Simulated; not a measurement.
# CaTiO3, PBE: a self-consistent calculation at fixed positions

Program: an electronic-structure code (development build), plane waves with its own PAW datasets. The cell is strained, with displaced atoms. It was generated, and needn't be a real material.

## Input

Lengths are in Å, energies in eV and positions fractional. Keys for the starting density, mixing and convergence are left out.

```yaml
crystal:
  lattice:
    - [3.925365, 0.002814, -1.9e-05]
    - [0.002814, 3.917559, -0.033276]
    - [-1.9e-05, -0.033276, 3.916309]
  atoms:
    - { symbol: Ca, position: [0.978324, 0.017984, 0.025959] }
    - { symbol: Ti, position: [0.49513, 0.510269, 0.491094] }
    - { symbol: O, position: [0.99954, 0.520096, 0.506569] }
    - { symbol: O, position: [0.480649, 0.012436, 0.512932] }
    - { symbol: O, position: [0.509147, 0.495245, 0.001858] }
kpoints:
  mp_grid: { grid: [5, 5, 5], shift: [0.5, 0.5, 0.0] }
magnetization:
  spin_polarized: false
scf:
  occupations: { method: fermi_dirac, width: 0.0168 }
  lower_state_search: "off"
hamiltonian:
  pseudopotentials: { kind: paw }
  xc: pbe
basis:
  ecutwfc: 420
```

## Result

- Free energy: -6026.7554 eV per cell, -1205.3511 eV per atom (its zero depends on the PAW datasets)
- Energy extrapolated to zero smearing: -6026.7554 eV per cell
- Valence electrons: 40
- k-points at the start of the run: 63
- Spin: not polarised

Electrons near each atom are the smooth valence density's integral over a sphere (radii in Å: Ca 1.40, Ti 1.40, O 0.95). The spheres may overlap, only waves up to 11 Å⁻¹ are summed, and the values aren't ionic charges.

| Atom | Electrons |
|---|---|
| Ca 1 | 8.33 |
| Ti 2 | 11.99 |
| O 3 | 5.71 |
| O 4 | 5.71 |
| O 5 | 5.72 |

Long-wave Fourier components of the smooth valence density, as the integral over the cell of the density times exp(-iG·r), in electrons:

| h k l | d, Å | Re | Im |
|---|---|---|---|
| 1 0 0 | 3.925 | -6.96 | 0.35 |
| 0 1 0 | 3.917 | -6.94 | -0.12 |
| 0 0 1 | 3.916 | -7.00 | -1.02 |
| 0 1 -1 | 2.793 | 7.62 | -1.12 |
| 1 1 0 | 2.775 | 7.67 | 0.12 |
| 1 0 1 | 2.772 | 7.62 | 1.09 |
| 1 0 -1 | 2.772 | 7.32 | 2.25 |
| 1 -1 0 | 2.771 | 7.54 | 0.15 |
| 0 1 1 | 2.746 | 7.37 | -1.58 |
| 1 1 -1 | 2.277 | 9.32 | 1.39 |
| 1 -1 1 | 2.275 | 9.40 | -0.10 |
| 1 1 1 | 2.251 | 9.19 | -1.57 |
| 1 -1 -1 | 2.249 | 8.72 | 2.78 |
| 2 0 0 | 1.963 | 16.7 | 1.60 |

This state isn't known to be the ground state.
